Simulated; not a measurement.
# Pt4Ba4, PBE: a self-consistent calculation at fixed positions

Program: an electronic-structure code (development build), plane waves with its own PAW datasets. The cell is strained, with displaced atoms. It was generated, and needn't be a real material.

## Input

Lengths are in Å, energies in eV and positions fractional. Keys for the starting density, mixing and convergence are left out.

```yaml
crystal:
  lattice:
    - [7.712608, 4.316057, -0.091889]
    - [-2.538207, 4.259485, 0.101146]
    - [-0.103445, 0.065452, 5.517733]
  atoms:
    - { symbol: Pt, position: [0.010467, 0.011045, 0.986137] }
    - { symbol: Pt, position: [0.529348, 0.456813, 0.050868] }
    - { symbol: Pt, position: [0.990116, 0.007071, 0.503936] }
    - { symbol: Pt, position: [0.500518, 0.427228, 0.449752] }
    - { symbol: Ba, position: [0.180284, 0.521525, 0.264164] }
    - { symbol: Ba, position: [0.662052, 0.01643, 0.277482] }
    - { symbol: Ba, position: [0.31989, 0.961165, 0.712864] }
    - { symbol: Ba, position: [0.830707, 0.428313, 0.77237] }
kpoints:
  mp_grid: { grid: [2, 4, 3], shift: [0.5, 0.0, 0.0] }
magnetization:
  spin_polarized: false
scf:
  occupations: { method: fermi_dirac, width: 0.0405 }
  lower_state_search: "off"
hamiltonian:
  pseudopotentials: { kind: paw }
  xc: pbe
basis:
  ecutwfc: 420
```

## Result

- Free energy: -73893.8703 eV per cell, -9236.7338 eV per atom (its zero depends on the PAW datasets)
- Energy extrapolated to zero smearing: -73893.8654 eV per cell
- Valence electrons: 112
- k-points at the start of the run: 12
- Spin: not polarised

Electrons near each atom are the smooth valence density's integral over a sphere (radii in Å: Pt 1.40, Ba 1.40). The spheres may overlap, only waves up to 11 Å⁻¹ are summed, and the values aren't ionic charges.

| Atom | Electrons |
|---|---|
| Pt 1 | 16.98 |
| Pt 2 | 17.30 |
| Pt 3 | 16.99 |
| Pt 4 | 17.36 |
| Ba 5 | 7.43 |
| Ba 6 | 7.55 |
| Ba 7 | 7.42 |
| Ba 8 | 7.47 |

Long-wave Fourier components of the smooth valence density, as the integral over the cell of the density times exp(-iG·r), in electrons:

| h k l | d, Å | Re | Im |
|---|---|---|---|
| 1 0 0 | 8.834 | -0.10 | 2.41 |
| 0 0 1 | 5.513 | -2.50 | -7.99 |
| 0 1 0 | 4.954 | 2.54 | -13.4 |
| 1 0 -1 | 4.720 | 0.93 | -9.32 |
| 1 0 1 | 4.636 | 2.16 | 13.8 |
| 2 0 0 | 4.417 | 42.8 | -5.64 |
| 1 -1 0 | 4.370 | 38.9 | -9.37 |
| 1 1 0 | 4.272 | 48.9 | 5.04 |
| 0 1 1 | 3.760 | -4.65 | 10.5 |
| 0 1 -1 | 3.614 | -1.18 | -7.69 |
| 1 -1 -1 | 3.502 | -8.71 | 5.06 |
| 2 0 -1 | 3.481 | 15.5 | -0.35 |
| 1 1 1 | 3.418 | 19.8 | -10.4 |
| 2 0 1 | 3.414 | -15.1 | -12.8 |

This state isn't known to be the ground state.
